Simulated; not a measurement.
# Yb3AuBi3Ge2, r2SCAN: a self-consistent calculation at fixed positions

Program: an electronic-structure code (development build), plane waves with its own PAW datasets. The cell is a known structure type with other elements put in, then strained and with its atoms displaced. It was generated, and needn't be a real material.

## Input

Lengths are in Å, energies in eV and positions fractional. Keys for the starting density, mixing and convergence are left out.

```yaml
crystal:
  lattice:
    - [7.742207, 0.00687, 0.11425]
    - [-3.865154, 6.772456, -0.220512]
    - [0.069047, -0.114019, 4.695811]
  atoms:
    - { symbol: Yb, position: [0.418051, 0.999637, 0.505084] }
    - { symbol: Yb, position: [0.580381, 0.588602, 0.485336] }
    - { symbol: Yb, position: [0.998171, 0.417903, 0.499902] }
    - { symbol: Au, position: [0.000672, 0.997941, 0.499147] }
    - { symbol: Bi, position: [0.745509, 0.994977, 0.009917] }
    - { symbol: Bi, position: [0.242043, 0.246026, 0.99499] }
    - { symbol: Bi, position: [0.996808, 0.749413, 0.005502] }
    - { symbol: Ge, position: [0.333721, 0.661256, 0.002163] }
    - { symbol: Ge, position: [0.670831, 0.329058, 0.000643] }
kpoints:
  mp_grid: { grid: [3, 3, 4], shift: [0.5, 0.0, 0.0] }
magnetization:
  spin_polarized: false
scf:
  occupations: { method: methfessel_paxton, width: 0.0396 }
  lower_state_search: standard
hamiltonian:
  pseudopotentials: { kind: paw }
  xc: r2scan
basis:
  ecutwfc: 500
```

## Result

- Free energy: -100424.0242 eV per cell, -11158.2249 eV per atom (its zero depends on the PAW datasets)
- Energy extrapolated to zero smearing: -100424.0244 eV per cell
- Valence electrons: 164
- k-points at the start of the run: 19
- Spin: not polarised

Electrons near each atom are the smooth valence density's integral over a sphere (radii in Å: Yb 1.40, Au 1.40, Bi 1.40, Ge 1.40). The spheres may overlap, only waves up to 11 Å⁻¹ are summed, and the values aren't ionic charges.

| Atom | Electrons |
|---|---|
| Yb 1 | 21.95 |
| Yb 2 | 21.96 |
| Yb 3 | 21.95 |
| Au 4 | 17.88 |
| Bi 5 | 12.88 |
| Bi 6 | 12.87 |
| Bi 7 | 12.87 |
| Ge 8 | 12.85 |
| Ge 9 | 12.83 |

Long-wave Fourier components of the smooth valence density, as its integral over the cell times exp(-iG·r), in electrons:

| h k l | d, Å | Re | Im |
|---|---|---|---|
| 0 1 0 | 6.770 | 1.79 | 1.06 |
| 1 0 0 | 6.728 | 1.54 | 0.45 |
| 1 -1 0 | 6.711 | 1.01 | 1.58 |
| 0 0 1 | 4.690 | -18.0 | -2.25 |
| 0 1 -1 | 3.946 | -3.40 | -2.36 |
| 1 -1 1 | 3.937 | -0.36 | -1.77 |
| 1 1 0 | 3.904 | 2.26 | -15.2 |
| 1 -2 0 | 3.894 | 4.80 | -18.0 |
| 2 -1 0 | 3.870 | 3.82 | 11.2 |
| 1 0 1 | 3.850 | 1.02 | 1.08 |
| 1 0 -1 | 3.845 | -2.91 | -0.30 |
| 0 1 1 | 3.771 | -0.10 | 0.63 |
| 1 -1 -1 | 3.758 | -1.89 | 2.03 |
| 0 2 0 | 3.385 | 28.0 | -0.84 |

This state isn't known to be the ground state.
